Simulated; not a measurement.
# Ge3PbO6, a composed functional: a self-consistent calculation at fixed positions

Program: an electronic-structure code (development build), plane waves with its own PAW datasets. The cell is a known structure type with other elements put in, then strained and with its atoms displaced. It was generated, and needn't be a real material.

## Input

Lengths are in Å, energies in eV and positions fractional. Keys for the starting density, mixing and convergence are left out.

```yaml
crystal:
  lattice:
    - [3.992544, 2.806546, -0.005878]
    - [3.995926, -2.811366, -0.003025]
    - [1.975008, 0.002394, -7.029585]
  atoms:
    - { symbol: Ge, position: [0.696166, 0.325296, 0.509394] }
    - { symbol: Ge, position: [0.348243, 0.183449, 0.284071] }
    - { symbol: Ge, position: [0.839549, 0.673986, 0.686028] }
    - { symbol: Pb, position: [0.017825, 0.011299, 0.999596] }
    - { symbol: O, position: [0.427427, 0.32463, 0.434692] }
    - { symbol: O, position: [0.676971, 0.611532, 0.568919] }
    - { symbol: O, position: [0.529311, 0.082848, 0.119489] }
    - { symbol: O, position: [0.949189, 0.478827, 0.868167] }
    - { symbol: O, position: [0.789505, 0.042381, 0.682153] }
    - { symbol: O, position: [0.987455, 0.234341, 0.30631] }
kpoints:
  mp_grid: { grid: [2, 2, 2], shift: [0, 0, 0] }
magnetization:
  spin_polarized: false
scf:
  occupations: { method: gaussian, width: 0.1159 }
hamiltonian:
  pseudopotentials: { kind: paw }
  xc:
    exchange: hjs_pbesol
    correlation: pbesol
    exx: { coeff: 0.285, omega: 0.287 }
basis:
  ecutwfc: 420
```

## Result

The hybrid ran on the mesh above. Its free energy and density were then corrected to a 4×4×3 mesh, by adding the change that a PBEsol run showed between the two meshes.

- Free energy: -27969.5350 eV per cell, -2796.9535 eV per atom (its zero depends on the PAW datasets)
- Valence electrons: 92
- k-points at the start of the run: 8
- Spin: not polarised

Electrons near each atom are the smooth valence density's integral over a sphere (radii in Å: Ge 1.40, Pb 1.40, O 0.95). The spheres may overlap, only waves up to 11 Å⁻¹ are summed, and the values aren't ionic charges.

| Atom | Electrons |
|---|---|
| Ge 1 | 17.05 |
| Ge 2 | 16.91 |
| Ge 3 | 16.88 |
| Pb 4 | 11.89 |
| O 5 | 6.23 |
| O 6 | 6.48 |
| O 7 | 6.18 |
| O 8 | 5.94 |
| O 9 | 5.97 |
| O 10 | 5.90 |

Long-wave Fourier components of the smooth valence density, as its integral over the cell times exp(-iG·r), in electrons:

| h k l | d, Å | Re | Im |
|---|---|---|---|
| 0 0 1 | 7.027 | -14.8 | 0.37 |
| 0 1 0 | 4.539 | 2.90 | -22.4 |
| 1 0 0 | 4.533 | 5.32 | 20.5 |
| 0 1 1 | 4.125 | -7.37 | -4.36 |
| 1 0 1 | 4.123 | -9.65 | 0.23 |
| 1 1 0 | 3.844 | -7.68 | 0.67 |
| 1 1 1 | 3.840 | -0.97 | 0.75 |
| 0 1 -1 | 3.563 | 42.2 | 20.3 |
| 1 0 -1 | 3.557 | 38.5 | -29.6 |
| 0 0 2 | 3.514 | 1.93 | -5.02 |
| 1 1 -1 | 3.043 | -2.36 | -1.43 |
| 1 1 2 | 3.037 | 33.0 | -2.46 |
| 1 0 2 | 3.023 | 14.0 | 11.4 |
| 0 1 2 | 3.022 | 10.8 | -8.57 |

This state isn't known to be the ground state.
